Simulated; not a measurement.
# Ge4Zr2, HSE06: a self-consistent calculation at fixed positions

Program: an electronic-structure code (development build), plane waves with its own PAW datasets. The cell is a known structure type with other elements put in, at an estimated volume. It was generated, and needn't be a real material.

## Input

Lengths are in Å, energies in eV and positions fractional. Keys for the starting density, mixing and convergence are left out.

```yaml
crystal:
  lattice:
    - [0.0, 4.059484, 0.0]
    - [6.552703, -2.029742, 0.0]
    - [0.0, 0.0, -4.190599]
  atoms:
    - { symbol: Ge, position: [0.0, 0.0, 0.0] }
    - { symbol: Ge, position: [0.176, 0.352, 0.5] }
    - { symbol: Ge, position: [0.824, 0.648, 0.5] }
    - { symbol: Ge, position: [0.5, 0.0, 0.5] }
    - { symbol: Zr, position: [0.351, 0.702, 0.0] }
    - { symbol: Zr, position: [0.649, 0.298, 0.0] }
kpoints:
  mp_grid: { grid: [3, 2, 3], shift: [0, 0, 0] }
magnetization:
  spin_polarized: false
scf:
  occupations: { method: fermi_dirac, width: 0.0235 }
hamiltonian:
  pseudopotentials: { kind: paw }
  xc: hse06
basis:
  ecutwfc: 420
```

## Result

The hybrid ran on the mesh above. Its free energy and density were then corrected to a 5×3×4 mesh, by adding the change that a PBE run showed between the two meshes.

- Free energy: -25557.8243 eV per cell, -4259.6374 eV per atom (its zero depends on the PAW datasets)
- Valence electrons: 80
- k-points at the start of the run: 8
- Spin: not polarised

Electrons near each atom are the smooth valence density's integral over a sphere (radii in Å: Ge 1.40, Zr 1.40). The spheres may overlap, only waves up to 11 Å⁻¹ are summed, and the values aren't ionic charges.

| Atom | Electrons |
|---|---|
| Ge 1 | 12.96 |
| Ge 2 | 12.94 |
| Ge 3 | 12.94 |
| Ge 4 | 12.98 |
| Zr 5 | 9.94 |
| Zr 6 | 9.94 |

Long-wave Fourier components of the smooth valence density, as its integral over the cell times exp(-iG·r), in electrons:

| h k l | d, Å | Re | Im |
|---|---|---|---|
| 0 1 0 | 6.553 | 4.25 | 0.00 |
| 0 0 1 | 4.191 | -6.56 | 0.00 |
| 1 0 0 | 3.878 | 0.87 | 0.00 |
| 1 -1 0 | 3.878 | 0.86 | 0.00 |
| 0 1 1 | 3.530 | 8.50 | 0.00 |
| 0 1 -1 | 3.530 | 8.50 | 0.00 |
| 0 2 0 | 3.276 | 3.80 | 0.00 |
| 1 1 0 | 2.974 | -8.12 | 0.00 |
| 1 -2 0 | 2.974 | -8.09 | 0.00 |
| 1 0 1 | 2.846 | 3.87 | 0.00 |
| 1 0 -1 | 2.846 | 3.87 | 0.00 |
| 1 -1 1 | 2.846 | 3.87 | 0.00 |
| 1 -1 -1 | 2.846 | 3.87 | 0.00 |
| 0 2 1 | 2.581 | -2.88 | 0.00 |

This state isn't known to be the ground state.
